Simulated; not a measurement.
# Ba2O6MnW, PBE: a self-consistent calculation at fixed positions

Program: an electronic-structure code (development build), plane waves with its own PAW datasets. The cell matches entry 1528638 of the Crystallography Open Database, at 1.027 times its volume per atom.

## Input

Lengths are in Å, energies in eV and positions fractional. Keys for the starting density, mixing and convergence are left out.

```yaml
crystal:
  lattice:
    - [0.0, 4.132547, 4.132547]
    - [4.132547, 0.0, 4.132547]
    - [4.132547, 4.132547, 0.0]
  atoms:
    - { symbol: Ba, position: [0.25, 0.25, 0.25] }
    - { symbol: Ba, position: [0.75, 0.75, 0.75] }
    - { symbol: O, position: [0.75, 0.25, 0.25] }
    - { symbol: O, position: [0.25, 0.75, 0.25] }
    - { symbol: O, position: [0.25, 0.75, 0.75] }
    - { symbol: O, position: [0.75, 0.25, 0.75] }
    - { symbol: O, position: [0.25, 0.25, 0.75] }
    - { symbol: O, position: [0.75, 0.75, 0.25] }
    - { symbol: Mn, position: [0.0, 0.0, 0.0] }
    - { symbol: W, position: [0.5, 0.5, 0.5] }
kpoints:
  mp_grid: { grid: [4, 4, 4], shift: [0.0, 0.0, 0.0] }
magnetization:
  spin_polarized: true
  magnetic_field: 373.34
scf:
  occupations: { method: methfessel_paxton, width: 0.0685 }
hamiltonian:
  pseudopotentials: { kind: paw }
  xc: pbe
basis:
  ecutwfc: 420
```

## Result

- Free energy: -29596.1005 eV per cell, -2959.6100 eV per atom (its zero depends on the PAW datasets)
- Energy extrapolated to zero smearing: -29596.1004 eV per cell
- Valence electrons: 85
- k-points at the start of the run: 8
- Spin: collinear
- Total spin moment of the cell: about 4.4 μB

Electrons near each atom are the smooth valence density's integral over a sphere (radii in Å: Ba 1.40, O 0.95, Mn 1.40, W 1.40). The spheres may overlap, only waves up to 11 Å⁻¹ are summed, and the values aren't ionic charges. The spin moments are the program's own, from other spheres that don't overlap.

| Atom | Electrons | Spin moment, μB |
|---|---|---|
| Ba 1 | 7.38 | 0.00 |
| Ba 2 | 7.38 | 0.00 |
| O 3 | 5.65 | 0.04 |
| O 4 | 5.65 | 0.04 |
| O 5 | 5.65 | 0.04 |
| O 6 | 5.65 | 0.04 |
| O 7 | 5.65 | 0.04 |
| O 8 | 5.65 | 0.04 |
| Mn 9 | 14.60 | 3.65 |
| W 10 | 12.51 | 0.01 |

Long-wave Fourier components of the smooth valence density, as the integral over the cell of the density times exp(-iG·r), in electrons:

| h k l | d, Å | Re | Im |
|---|---|---|---|
| 0 0 1 | 4.772 | 2.29 | 0.00 |
| 0 1 0 | 4.772 | 2.29 | 0.00 |
| 1 0 0 | 4.772 | 2.29 | 0.00 |
| 1 1 1 | 4.772 | 2.29 | 0.00 |
| 0 1 1 | 4.133 | 21.0 | 0.00 |
| 1 0 1 | 4.133 | 21.0 | 0.00 |
| 1 1 0 | 4.133 | 21.0 | 0.00 |
| 0 1 -1 | 2.922 | 14.7 | 0.00 |
| 1 0 -1 | 2.922 | 14.7 | 0.00 |
| 1 1 2 | 2.922 | 14.7 | 0.00 |
| 1 -1 0 | 2.922 | 14.7 | 0.00 |
| 1 2 1 | 2.922 | 14.7 | 0.00 |
| 2 1 1 | 2.922 | 14.7 | 0.00 |
| 0 1 2 | 2.492 | 3.50 | 0.00 |

This state isn't known to be the ground state.
